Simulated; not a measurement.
# InAg2Pr, r2SCAN: a self-consistent calculation at fixed positions

Program: an electronic-structure code (development build), plane waves with its own PAW datasets. The cell is a known structure type with other elements put in, at an estimated volume. It was generated, and needn't be a real material.

## Input

Lengths are in Å, energies in eV and positions fractional. Keys for the starting density, mixing and convergence are left out.

```yaml
crystal:
  lattice:
    - [0.0, 3.474101, 3.474101]
    - [3.474101, 0.0, 3.474101]
    - [3.474101, 3.474101, 0.0]
  atoms:
    - { symbol: In, position: [0.0, 0.0, 0.0] }
    - { symbol: Ag, position: [0.25, 0.25, 0.25] }
    - { symbol: Ag, position: [0.75, 0.75, 0.75] }
    - { symbol: Pr, position: [0.5, 0.5, 0.5] }
kpoints:
  mp_grid: { grid: [5, 5, 5], shift: [0.0, 0.0, 0.0] }
magnetization:
  spin_polarized: false
scf:
  occupations: { method: fermi_dirac }
  lower_state_search: standard
hamiltonian:
  pseudopotentials: { kind: paw }
  xc: r2scan
basis:
  ecutwfc: 500
```

## Result

- Free energy: -27768.4041 eV per cell, -6942.1010 eV per atom (its zero depends on the PAW datasets)
- Energy extrapolated to zero smearing: -27768.2337 eV per cell
- Valence electrons: 64
- k-points at the start of the run: 63 (the crystal's symmetry wasn't imposed)
- Spin: not polarised

Electrons near each atom are the smooth valence density's integral over a sphere (radii in Å: In 1.40, Ag 1.40, Pr 1.40). The spheres may overlap, only waves up to 11 Å⁻¹ are summed, and the values aren't ionic charges.

| Atom | Electrons |
|---|---|
| In 1 | 11.52 |
| Ag 2 | 18.19 |
| Ag 3 | 18.19 |
| Pr 4 | 10.47 |

Long-wave Fourier components of the smooth valence density, as its integral over the cell times exp(-iG·r), in electrons:

| h k l | d, Å | Re | Im |
|---|---|---|---|
| 0 0 1 | 4.011 | 1.60 | 0.00 |
| 0 1 0 | 4.011 | 1.60 | 0.00 |
| 1 0 0 | 4.011 | 1.60 | 0.00 |
| 1 1 1 | 4.011 | 1.60 | 0.00 |
| 0 1 1 | 3.474 | -12.6 | 0.00 |
| 1 0 1 | 3.474 | -12.6 | 0.00 |
| 1 1 0 | 3.474 | -12.6 | 0.00 |
| 0 1 -1 | 2.457 | 31.3 | 0.00 |
| 1 0 -1 | 2.457 | 31.3 | 0.00 |
| 1 1 2 | 2.457 | 31.3 | 0.00 |
| 1 2 1 | 2.457 | 31.3 | 0.00 |
| 1 -1 0 | 2.457 | 31.3 | 0.00 |
| 2 1 1 | 2.457 | 31.3 | 0.00 |
| 0 1 2 | 2.095 | 2.30 | 0.00 |

This state isn't known to be the ground state.
